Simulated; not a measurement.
# Ir2Se4, r2SCAN: a self-consistent calculation at fixed positions

Program: an electronic-structure code (development build), plane waves with its own PAW datasets. The cell is a known structure type with other elements put in, then strained and with its atoms displaced. It was generated, and needn't be a real material.

## Input

Lengths are in Å, energies in eV and positions fractional. Keys for the starting density, mixing and convergence are left out.

```yaml
crystal:
  lattice:
    - [5.078903, -0.313113, 0.078079]
    - [-0.386746, 6.441938, -0.236091]
    - [0.058345, -0.142831, 3.684885]
  atoms:
    - { symbol: Ir, position: [0.002358, 0.971979, 0.026372] }
    - { symbol: Ir, position: [0.454494, 0.478113, 0.480932] }
    - { symbol: Se, position: [0.215478, 0.350019, 0.071698] }
    - { symbol: Se, position: [0.811587, 0.619167, 0.955426] }
    - { symbol: Se, position: [0.625319, 0.110894, 0.466792] }
    - { symbol: Se, position: [0.331329, 0.903122, 0.550611] }
kpoints:
  mp_grid: { grid: [4, 3, 5], shift: [0.5, 0.5, 0.5] }
magnetization:
  spin_polarized: false
scf:
  occupations: { method: fermi_dirac }
  lower_state_search: "off"
hamiltonian:
  pseudopotentials: { kind: paw }
  xc: r2scan
basis:
  ecutwfc: 500
```

## Result

- Free energy: -45806.3658 eV per cell, -7634.3943 eV per atom (its zero depends on the PAW datasets)
- Energy extrapolated to zero smearing: -45806.2989 eV per cell
- Valence electrons: 98
- k-points at the start of the run: 30
- Spin: not polarised

Electrons near each atom are the smooth valence density's integral over a sphere (radii in Å: Ir 1.40, Se 1.40). The spheres may overlap, only waves up to 11 Å⁻¹ are summed, and the values aren't ionic charges.

| Atom | Electrons |
|---|---|
| Ir 1 | 16.01 |
| Ir 2 | 16.35 |
| Se 3 | 15.75 |
| Se 4 | 15.15 |
| Se 5 | 15.70 |
| Se 6 | 15.76 |

Long-wave Fourier components of the smooth valence density, as its integral over the cell times exp(-iG·r), in electrons:

| h k l | d, Å | Re | Im |
|---|---|---|---|
| 0 1 0 | 6.393 | 3.69 | -2.26 |
| 1 0 0 | 5.050 | -7.58 | -7.01 |
| 1 -1 0 | 4.215 | 14.0 | -7.43 |
| 1 1 0 | 3.751 | 0.45 | 6.61 |
| 0 0 1 | 3.676 | -0.85 | -4.02 |
| 0 1 -1 | 3.292 | -0.89 | 2.23 |
| 0 2 0 | 3.196 | 23.3 | 5.48 |
| 0 1 1 | 3.091 | -19.7 | 4.61 |
| 1 0 1 | 3.007 | 34.7 | 3.90 |
| 1 0 -1 | 2.938 | 40.4 | 4.56 |
| 1 -1 1 | 2.869 | 36.5 | -7.70 |
| 1 -2 0 | 2.860 | -39.5 | -2.19 |
| 1 -1 -1 | 2.681 | 20.3 | 3.22 |
| 1 1 -1 | 2.658 | -25.1 | -2.56 |

This state isn't known to be the ground state.
